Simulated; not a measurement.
# Ge2Fe4O8, r2SCAN: a self-consistent calculation at fixed positions

Program: an electronic-structure code (development build), plane waves with its own PAW datasets. The cell is a slab in vacuum. It was generated, and needn't be a real material.

## Input

Lengths are in Å, energies in eV and positions fractional. Keys for the starting density, mixing and convergence are left out.

```yaml
crystal:
  lattice:
    - [5.969447, 0.0, 0.0]
    - [-0.161791, 8.45944, 0.0]
    - [0.0, 0.0, 12.908473]
  atoms:
    - { symbol: Ge, position: [0.139045, 0.986951, 0.060944] }
    - { symbol: Ge, position: [0.651878, 0.753608, 0.056745] }
    - { symbol: Fe, position: [0.850684, 0.36992, 0.053901] }
    - { symbol: Fe, position: [0.627245, 0.121118, 0.175743] }
    - { symbol: Fe, position: [0.384913, 0.377832, 0.055631] }
    - { symbol: Fe, position: [0.118748, 0.622536, 0.173266] }
    - { symbol: O, position: [0.366646, 0.143903, 0.054108] }
    - { symbol: O, position: [0.119453, 0.365344, 0.181573] }
    - { symbol: O, position: [0.879206, 0.123981, 0.051401] }
    - { symbol: O, position: [0.638824, 0.873661, 0.173161] }
    - { symbol: O, position: [0.140893, 0.888758, 0.164255] }
    - { symbol: O, position: [0.376123, 0.640166, 0.043891] }
    - { symbol: O, position: [0.610729, 0.383943, 0.171785] }
    - { symbol: O, position: [0.868518, 0.627002, 0.056659] }
kpoints:
  mp_grid: { grid: [3, 2, 1], shift: [0.5, 0.5, 0.0] }
magnetization:
  spin_polarized: false
scf:
  occupations: { method: fermi_dirac }
  lower_state_search: "off"
hamiltonian:
  pseudopotentials: { kind: paw }
  xc: r2scan
basis:
  ecutwfc: 500
```

## Result

- Free energy: -31075.3227 eV per cell, -2219.6659 eV per atom (its zero depends on the PAW datasets)
- Energy extrapolated to zero smearing: -31075.0476 eV per cell
- Valence electrons: 140
- k-points at the start of the run: 3
- Spin: not polarised

Electrons near each atom are the smooth valence density's integral over a sphere (radii in Å: Ge 1.40, Fe 1.40, O 0.95). The spheres may overlap, only waves up to 11 Å⁻¹ are summed, and the values aren't ionic charges.

| Atom | Electrons |
|---|---|
| Ge 1 | 14.26 |
| Ge 2 | 13.97 |
| Fe 3 | 15.20 |
| Fe 4 | 14.99 |
| Fe 5 | 15.36 |
| Fe 6 | 14.95 |
| O 7 | 5.62 |
| O 8 | 5.39 |
| O 9 | 5.56 |
| O 10 | 5.58 |
| O 11 | 5.80 |
| O 12 | 5.56 |
| O 13 | 5.47 |
| O 14 | 5.73 |

Long-wave Fourier components of the smooth valence density, as its integral over the cell times exp(-iG·r), in electrons:

| h k l | d, Å | Re | Im |
|---|---|---|---|
| 0 0 1 | 12.909 | 103 | -76.7 |
| 0 1 0 | 8.459 | -7.38 | -7.56 |
| 0 1 1 | 7.075 | -9.98 | -4.57 |
| 0 1 -1 | 7.075 | -4.08 | -8.29 |
| 0 0 2 | 6.454 | 29.3 | -91.8 |
| 1 0 0 | 5.968 | -1.11 | 2.80 |
| 1 0 1 | 5.417 | -0.13 | 2.30 |
| 1 0 -1 | 5.417 | -2.27 | 2.47 |
| 0 1 2 | 5.131 | -10.3 | -1.07 |
| 0 1 -2 | 5.131 | -2.17 | -7.81 |
| 1 -1 0 | 4.921 | -8.85 | -4.52 |
| 1 1 0 | 4.833 | 1.29 | 11.3 |
| 1 -1 1 | 4.598 | 1.90 | 11.7 |
| 1 -1 -1 | 4.598 | 5.50 | -20.9 |

This state isn't known to be the ground state.
